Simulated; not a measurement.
# Hg4S2O8, a composed functional: a self-consistent calculation at fixed positions

Program: an electronic-structure code (development build), plane waves with its own PAW datasets. The cell matches entry 2239823 of the Crystallography Open Database, at 1.034 times its volume per atom.

## Input

Lengths are in Å, energies in eV and positions fractional. Keys for the starting density, mixing and convergence are left out.

```yaml
crystal:
  lattice:
    - [6.3467598, 0.0, 0.0]
    - [0.0, 4.4781506, 0.0]
    - [-0.25001407, 0.0, 8.44866962]
  atoms:
    - { symbol: Hg, position: [0.19318, 0.05289, 0.97966] }
    - { symbol: Hg, position: [0.80682, 0.05289, 0.52034] }
    - { symbol: Hg, position: [0.80682, 0.94711, 0.02034] }
    - { symbol: Hg, position: [0.19318, 0.94711, 0.47966] }
    - { symbol: S, position: [0.5, 0.5674, 0.25] }
    - { symbol: S, position: [0.5, 0.4326, 0.75] }
    - { symbol: O, position: [0.6943, 0.3901, 0.2586] }
    - { symbol: O, position: [0.3057, 0.3901, 0.2414] }
    - { symbol: O, position: [0.3057, 0.6099, 0.7414] }
    - { symbol: O, position: [0.6943, 0.6099, 0.7586] }
    - { symbol: O, position: [0.5038, 0.772, 0.1058] }
    - { symbol: O, position: [0.4962, 0.772, 0.3942] }
    - { symbol: O, position: [0.4962, 0.228, 0.8942] }
    - { symbol: O, position: [0.5038, 0.228, 0.6058] }
kpoints:
  mp_grid: { grid: [3, 4, 2], shift: [0.5, 0.5, 0.0] }
magnetization:
  spin_polarized: false
scf:
  occupations: { method: fermi_dirac }
  lower_state_search: "off"
hamiltonian:
  pseudopotentials: { kind: paw }
  xc:
    exchange: { pbe: { weight: 1.0, kappa: 0.519, mu: 0.26 } }
    correlation: pbesol
basis:
  ecutwfc: 420
```

## Result

- Free energy: -61864.0926 eV per cell, -4418.8638 eV per atom (its zero depends on the PAW datasets)
- Energy extrapolated to zero smearing: -61864.0926 eV per cell
- Valence electrons: 140
- k-points at the start of the run: 8
- Spin: not polarised

Electrons near each atom are the smooth valence density's integral over a sphere (radii in Å: Hg 1.40, S 1.32, O 0.95). The spheres may overlap, only waves up to 11 Å⁻¹ are summed, and the values aren't ionic charges.

| Atom | Electrons |
|---|---|
| Hg 1 | 18.50 |
| Hg 2 | 18.50 |
| Hg 3 | 18.50 |
| Hg 4 | 18.50 |
| S 5 | 9.82 |
| S 6 | 9.82 |
| O 7 | 5.90 |
| O 8 | 5.90 |
| O 9 | 5.90 |
| O 10 | 5.90 |
| O 11 | 5.88 |
| O 12 | 5.88 |
| O 13 | 5.88 |
| O 14 | 5.88 |

Long-wave Fourier components of the smooth valence density, as its integral over the cell times exp(-iG·r), in electrons:

| h k l | d, Å | Re | Im |
|---|---|---|---|
| 1 0 0 | 6.344 | -14.8 | 0.00 |
| 0 1 0 | 4.478 | 39.6 | 0.00 |
| 0 0 2 | 4.224 | 36.9 | 0.00 |
| 0 1 1 | 3.957 | 4.48 | 0.00 |
| 0 1 -1 | 3.957 | -4.48 | 0.00 |
| 1 1 0 | 3.659 | 27.1 | 0.00 |
| 1 -1 0 | 3.659 | 27.1 | 0.00 |
| 1 0 -2 | 3.565 | 15.4 | 0.00 |
| 1 0 2 | 3.469 | 38.2 | 0.00 |
| 1 1 -1 | 3.378 | -8.55 | 0.00 |
| 1 -1 -1 | 3.378 | 8.55 | 0.00 |
| 1 1 1 | 3.337 | -26.0 | 0.00 |
| 1 -1 1 | 3.337 | 26.0 | 0.00 |
| 2 0 0 | 3.172 | -29.8 | 0.00 |

This state isn't known to be the ground state.
